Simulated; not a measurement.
# O4Cl2Cd2Bi2, a composed functional: a self-consistent calculation at fixed positions

Program: an electronic-structure code (development build), plane waves with its own PAW datasets. The cell is a slab in vacuum. It was generated, and needn't be a real material.

## Input

Lengths are in Å, energies in eV and positions fractional. Keys for the starting density, mixing and convergence are left out.

```yaml
crystal:
  lattice:
    - [7.266558, 0.0, 0.0]
    - [1.23621, -7.466, 0.0]
    - [0.0, 0.0, 20.06402677]
  atoms:
    - { symbol: O, position: [0.503974, 0.861634, 0.42364377] }
    - { symbol: O, position: [0.717096, 0.076148, 0.49627766] }
    - { symbol: O, position: [0.469507, 0.391257, 0.4403588] }
    - { symbol: O, position: [0.73314, 0.554082, 0.50114832] }
    - { symbol: Cl, position: [0.061924, 0.815164, 0.44461585] }
    - { symbol: Cl, position: [0.226, 0.202254, 0.50402095] }
    - { symbol: Cd, position: [0.600641, 0.872505, 0.53038627] }
    - { symbol: Cd, position: [0.962124, 0.052858, 0.57635623] }
    - { symbol: Bi, position: [0.995699, 0.53262, 0.56890791] }
    - { symbol: Bi, position: [0.572142, 0.341196, 0.54504256] }
kpoints:
  mp_grid: { grid: [3, 3, 1], shift: [0.0, 0.0, 0.0] }
magnetization:
  spin_polarized: false
scf:
  occupations: { method: fermi_dirac, width: 0.0122 }
  lower_state_search: "off"
hamiltonian:
  pseudopotentials: { kind: paw }
  xc:
    exchange: { pbe: { weight: 1.0, kappa: 0.806, mu: 0.1446 } }
    correlation: pbesol
efield:
  axis: 3
  dipole_correction: true
  amplitude: 0.282
basis:
  ecutwfc: 420
```

## Result

- Free energy: -45333.8496 eV per cell, -4533.3850 eV per atom (its zero depends on the PAW datasets)
- Energy extrapolated to zero smearing: -45333.8400 eV per cell
- Valence electrons: 108
- k-points at the start of the run: 5
- Spin: not polarised

Electrons near each atom are the smooth valence density's integral over a sphere (radii in Å: O 0.95, Cl 1.28, Cd 1.40, Bi 1.40). The spheres may overlap, only waves up to 11 Å⁻¹ are summed, and the values aren't ionic charges.

| Atom | Electrons |
|---|---|
| O 1 | 5.18 |
| O 2 | 5.48 |
| O 3 | 5.26 |
| O 4 | 5.39 |
| Cl 5 | 5.94 |
| Cl 6 | 6.03 |
| Cd 7 | 18.73 |
| Cd 8 | 18.53 |
| Bi 9 | 12.55 |
| Bi 10 | 12.68 |

Long-wave Fourier components of the smooth valence density, as its integral over the cell times exp(-iG·r), in electrons:

| h k l | d, Å | Re | Im |
|---|---|---|---|
| 0 0 1 | 20.064 | -101 | 15.5 |
| 0 0 2 | 10.032 | 80.5 | -27.4 |
| 0 1 0 | 7.466 | 13.7 | -1.35 |
| 1 0 0 | 7.169 | -2.09 | 23.2 |
| 0 1 1 | 6.997 | -7.69 | 3.41 |
| 0 1 -1 | 6.997 | -17.6 | -0.96 |
| 1 0 1 | 6.751 | -2.72 | -11.8 |
| 1 0 -1 | 6.751 | 10.5 | -32.7 |
| 0 0 3 | 6.688 | -53.1 | 33.5 |
| 0 1 2 | 5.989 | 1.35 | -4.86 |
| 0 1 -2 | 5.989 | 18.3 | 3.12 |
| 1 0 2 | 5.833 | 3.41 | 2.37 |
| 1 0 -2 | 5.833 | -20.6 | 36.9 |
| 1 1 0 | 5.653 | -2.18 | 5.41 |

This state isn't known to be the ground state.
